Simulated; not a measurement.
# PdCr3N, a composed functional: a self-consistent calculation at fixed positions

Program: an electronic-structure code (development build), plane waves with its own PAW datasets. The cell is a known structure type with other elements put in, at an estimated volume. It was generated, and needn't be a real material.

## Input

Lengths are in Å, energies in eV and positions fractional. Keys for the starting density, mixing and convergence are left out.

```yaml
crystal:
  lattice:
    - [3.956405, 0.0, 0.0]
    - [0.0, 3.956405, 0.0]
    - [0.0, 0.0, 3.956405]
  atoms:
    - { symbol: Pd, position: [0.0, 0.0, 0.0], spin: 1.0 }
    - { symbol: Cr, position: [0.0, 0.5, 0.5], spin: -3.0 }
    - { symbol: Cr, position: [0.5, 0.0, 0.5], spin: 3.0 }
    - { symbol: Cr, position: [0.5, 0.5, 0.0], spin: -3.0 }
    - { symbol: "N", position: [0.5, 0.5, 0.5] }
kpoints:
  mp_grid: { grid: [3, 3, 3], shift: [0, 0, 0] }
magnetization:
  spin_polarized: true
scf:
  occupations: { method: fermi_dirac }
hamiltonian:
  pseudopotentials: { kind: paw }
  xc: { preset: r2scan0, exx: 0.154 }
basis:
  ecutwfc: 500
```

## Result

The hybrid ran on the mesh above. Its free energy and density were then corrected to a 5×5×5 mesh, by adding the change that an r2SCAN run showed between the two meshes.

- Free energy: -17516.4938 eV per cell, -3503.2988 eV per atom (its zero depends on the PAW datasets)
- Valence electrons: 65
- k-points at the start of the run: 6
- Spin: collinear
- Total spin moment of the cell: about -4.8 μB

Electrons near each atom are the smooth valence density's integral over a sphere (radii in Å: Pd 1.40, Cr 1.40, N 1.02). The spheres may overlap, only waves up to 11 Å⁻¹ are summed, and the values aren't ionic charges. The spin moments are the program's own, from other spheres that don't overlap.

| Atom | Electrons | Spin moment, μB |
|---|---|---|
| Pd 1 | 17.51 | -0.13 |
| Cr 2 | 13.69 | -2.82 |
| Cr 3 | 13.71 | 2.69 |
| Cr 4 | 13.69 | -2.82 |
| N 5 | 5.31 | -0.01 |

Long-wave Fourier components of the smooth valence density, as its integral over the cell times exp(-iG·r), in electrons:

| h k l | d, Å | Re | Im |
|---|---|---|---|
| 0 0 1 | 3.956 | -1.06 | 0.00 |
| 0 1 0 | 3.956 | -0.93 | 0.00 |
| 1 0 0 | 3.956 | -1.06 | 0.00 |
| 0 1 1 | 2.798 | 5.39 | 0.00 |
| 0 1 -1 | 2.798 | 5.39 | 0.00 |
| 1 0 1 | 2.798 | 5.24 | 0.00 |
| 1 0 -1 | 2.798 | 5.24 | 0.00 |
| 1 1 0 | 2.798 | 5.39 | 0.00 |
| 1 -1 0 | 2.798 | 5.39 | 0.00 |
| 1 1 1 | 2.284 | 29.1 | 0.00 |
| 1 1 -1 | 2.284 | 29.1 | 0.00 |
| 1 -1 1 | 2.284 | 29.1 | 0.00 |
| 1 -1 -1 | 2.284 | 29.1 | 0.00 |
| 0 0 2 | 1.978 | 29.2 | 0.00 |

This state isn't known to be the ground state. A hybrid can settle in a wrong state on a partly filled d or f shell, so these values are doubtful.
